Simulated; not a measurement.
# O4PrClBi2W2C3Yb2, PBE: a self-consistent calculation at fixed positions

Program: an electronic-structure code (development build), plane waves with its own PAW datasets. The cell is a stack of two films. It was generated, and needn't be a real material.

## Input

Lengths are in Å, energies in eV and positions fractional. Keys for the starting density, mixing and convergence are left out.

```yaml
crystal:
  lattice:
    - [7.83325, 0.00029, -0.004799]
    - [0.000135, 3.676299, 0.003431]
    - [-0.005702, 0.008723, 9.324071]
  atoms:
    - { symbol: O, position: [0.39396, 0.178338, 0.32235] }
    - { symbol: O, position: [0.322613, 0.692314, 0.046455] }
    - { symbol: O, position: [0.658686, 0.205639, 0.135147] }
    - { symbol: O, position: [0.752775, 0.674278, 0.40954] }
    - { symbol: Pr, position: [0.533018, 0.681836, 0.220201] }
    - { symbol: Cl, position: [0.105074, 0.681475, 0.491147] }
    - { symbol: Bi, position: [0.218863, 0.185054, 0.10916] }
    - { symbol: Bi, position: [0.849595, 0.185609, 0.349087] }
    - { symbol: W, position: [0.330952, 0.714045, 0.643513] }
    - { symbol: W, position: [0.137944, 0.216346, 0.812476] }
    - { symbol: C, position: [0.934786, 0.241131, 0.931242] }
    - { symbol: Yb, position: [0.676768, 0.755782, 0.854767] }
    - { symbol: Yb, position: [0.805373, 0.236227, 0.632001] }
    - { symbol: C, position: [0.473462, 0.205249, 0.73168] }
    - { symbol: C, position: [0.005251, 0.735622, 0.744391] }
kpoints:
  mp_grid: { grid: [3, 5, 2], shift: [0.5, 0.0, 0.5] }
magnetization:
  spin_polarized: false
scf:
  occupations: { method: fermi_dirac }
  lower_state_search: "off"
hamiltonian:
  pseudopotentials: { kind: paw }
  xc: pbe
basis:
  ecutwfc: 420
```

## Result

- Free energy: -84180.1880 eV per cell, -5612.0125 eV per atom (its zero depends on the PAW datasets)
- Energy extrapolated to zero smearing: -84179.8574 eV per cell
- Valence electrons: 162
- k-points at the start of the run: 15
- Spin: not polarised

Electrons near each atom are the smooth valence density's integral over a sphere (radii in Å: O 0.95, Pr 1.40, Cl 1.28, Bi 1.40, W 1.40, C 1.06, Yb 1.40). The spheres may overlap, only waves up to 11 Å⁻¹ are summed, and the values aren't ionic charges.

| Atom | Electrons |
|---|---|
| O 1 | 5.56 |
| O 2 | 5.72 |
| O 3 | 5.62 |
| O 4 | 5.75 |
| Pr 5 | 10.69 |
| Cl 6 | 6.36 |
| Bi 7 | 13.00 |
| Bi 8 | 13.10 |
| W 9 | 12.29 |
| W 10 | 12.71 |
| C 11 | 3.57 |
| Yb 12 | 22.05 |
| Yb 13 | 22.25 |
| C 14 | 3.50 |
| C 15 | 3.57 |

Long-wave Fourier components of the smooth valence density, as its integral over the cell times exp(-iG·r), in electrons:

| h k l | d, Å | Re | Im |
|---|---|---|---|
| 0 0 1 | 9.324 | -1.35 | 19.9 |
| 1 0 0 | 7.833 | -2.52 | 19.2 |
| 1 0 -1 | 6.001 | -3.01 | -24.6 |
| 1 0 1 | 5.994 | -21.7 | -2.83 |
| 0 0 2 | 4.662 | -22.7 | -3.93 |
| 1 0 -2 | 4.008 | 29.7 | -11.2 |
| 1 0 2 | 4.004 | -8.93 | -2.04 |
| 2 0 0 | 3.917 | -37.5 | 1.44 |
| 0 1 0 | 3.676 | 5.11 | -10.3 |
| 2 0 -1 | 3.613 | -6.53 | -16.2 |
| 2 0 1 | 3.609 | 8.30 | -40.8 |
| 0 1 1 | 3.422 | -5.09 | 6.44 |
| 0 1 -1 | 3.418 | 11.7 | 8.84 |
| 1 1 0 | 3.328 | 6.74 | -24.0 |

This state isn't known to be the ground state.
